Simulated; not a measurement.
# Al7Hg4Se16, r2SCAN: a self-consistent calculation at fixed positions

Program: an electronic-structure code (development build), plane waves with its own PAW datasets. The cell is a crystal's, with a point defect. It was generated, and needn't be a real material.

## Input

Lengths are in Å, energies in eV and positions fractional. Keys for the starting density, mixing and convergence are left out.

```yaml
crystal:
  lattice:
    - [2.90574, 8.616102, 5.569435]
    - [8.633056, -2.793948, 5.489664]
    - [2.831366, 2.798843, -5.413211]
  atoms:
    - { symbol: Al, position: [0.377471, 0.436204, 0.320615] }
    - { symbol: Al, position: [0.371868, 0.943143, 0.819106] }
    - { symbol: Al, position: [0.877762, 0.194965, 0.578921] }
    - { symbol: Al, position: [0.877424, 0.680584, 0.070999] }
    - { symbol: Hg, position: [0.985757, 0.010223, 0.001325] }
    - { symbol: Hg, position: [0.004683, 0.506338, 0.500083] }
    - { symbol: Hg, position: [0.494336, 0.251452, 0.747536] }
    - { symbol: Hg, position: [0.497047, 0.746793, 0.244059] }
    - { symbol: Se, position: [0.203676, 0.105597, 0.036518] }
    - { symbol: Se, position: [0.212439, 0.604032, 0.53396] }
    - { symbol: Se, position: [0.699719, 0.362116, 0.78209] }
    - { symbol: Se, position: [0.701191, 0.85915, 0.283635] }
    - { symbol: Se, position: [0.298795, 0.408156, 0.975308] }
    - { symbol: Se, position: [0.28973, 0.916455, 0.472884] }
    - { symbol: Se, position: [0.793839, 0.157059, 0.236439] }
    - { symbol: Se, position: [0.780482, 0.676487, 0.734706] }
    - { symbol: Se, position: [0.434007, 0.206158, 0.366527] }
    - { symbol: Se, position: [0.440303, 0.720429, 0.874405] }
    - { symbol: Se, position: [0.93003, 0.470396, 0.116128] }
    - { symbol: Se, position: [0.933031, 0.963632, 0.623758] }
    - { symbol: Se, position: [0.062622, 0.266534, 0.611519] }
    - { symbol: Se, position: [0.069302, 0.765482, 0.112206] }
    - { symbol: Se, position: [0.562222, 0.022304, 0.874158] }
    - { symbol: Se, position: [0.572746, 0.522788, 0.362982] }
    - { symbol: Al, position: [0.258631, 0.120078, 0.369509] }
    - { symbol: Al, position: [0.24657, 0.630051, 0.868171] }
    - { symbol: Al, position: [0.750247, 0.384318, 0.138359] }
kpoints:
  mp_grid: { grid: [2, 2, 3], shift: [0.0, 0.5, 0.0] }
magnetization:
  spin_polarized: false
scf:
  occupations: { method: fermi_dirac }
  lower_state_search: "off"
hamiltonian:
  pseudopotentials: { kind: paw }
  xc: r2scan
basis:
  ecutwfc: 500
```

## Result

- Free energy: -146760.4486 eV per cell, -5435.5722 eV per atom (its zero depends on the PAW datasets)
- Energy extrapolated to zero smearing: -146760.2609 eV per cell
- Valence electrons: 357
- k-points at the start of the run: 6
- Spin: not polarised

Electrons near each atom are the smooth valence density's integral over a sphere (radii in Å: Al 1.40, Hg 1.40, Se 1.40). The spheres may overlap, only waves up to 11 Å⁻¹ are summed, and the values aren't ionic charges.

| Atom | Electrons |
|---|---|
| Al 1 | 2.13 |
| Al 2 | 2.22 |
| Al 3 | 2.25 |
| Al 4 | 2.27 |
| Hg 5 | 18.62 |
| Hg 6 | 18.52 |
| Hg 7 | 18.63 |
| Hg 8 | 18.63 |
| Se 9 | 15.19 |
| Se 10 | 15.23 |
| Se 11 | 15.10 |
| Se 12 | 14.85 |
| Se 13 | 15.13 |
| Se 14 | 15.15 |
| Se 15 | 15.12 |
| Se 16 | 14.81 |
| Se 17 | 15.18 |
| Se 18 | 15.18 |
| Se 19 | 15.25 |
| Se 20 | 14.93 |
| Se 21 | 15.15 |
| Se 22 | 15.12 |
| Se 23 | 14.91 |
| Se 24 | 15.18 |
| Al 25 | 2.35 |
| Al 26 | 2.22 |
| Al 27 | 2.20 |

Long-wave Fourier components of the smooth valence density, as its integral over the cell times exp(-iG·r), in electrons:

| h k l | d, Å | Re | Im |
|---|---|---|---|
| 1 0 0 | 10.200 | -3.08 | -1.23 |
| 0 1 0 | 9.977 | 0.42 | -0.84 |
| 1 1 0 | 8.464 | 0.25 | -2.00 |
| 0 0 1 | 6.580 | 3.17 | -2.64 |
| 1 -1 0 | 6.280 | 1.67 | 0.61 |
| 0 1 -1 | 6.082 | -0.51 | 3.78 |
| 1 0 1 | 5.762 | -0.83 | 2.87 |
| 1 1 -1 | 5.461 | 27.4 | -0.72 |
| 1 0 -1 | 5.323 | -2.49 | 3.28 |
| 2 1 0 | 5.192 | 5.15 | 4.58 |
| 1 2 0 | 5.103 | 46.4 | 3.76 |
| 2 0 0 | 5.100 | 41.8 | 6.51 |
| 0 1 1 | 5.048 | 47.4 | -6.73 |
| 1 -1 1 | 5.015 | 39.0 | 1.54 |

This state isn't known to be the ground state.
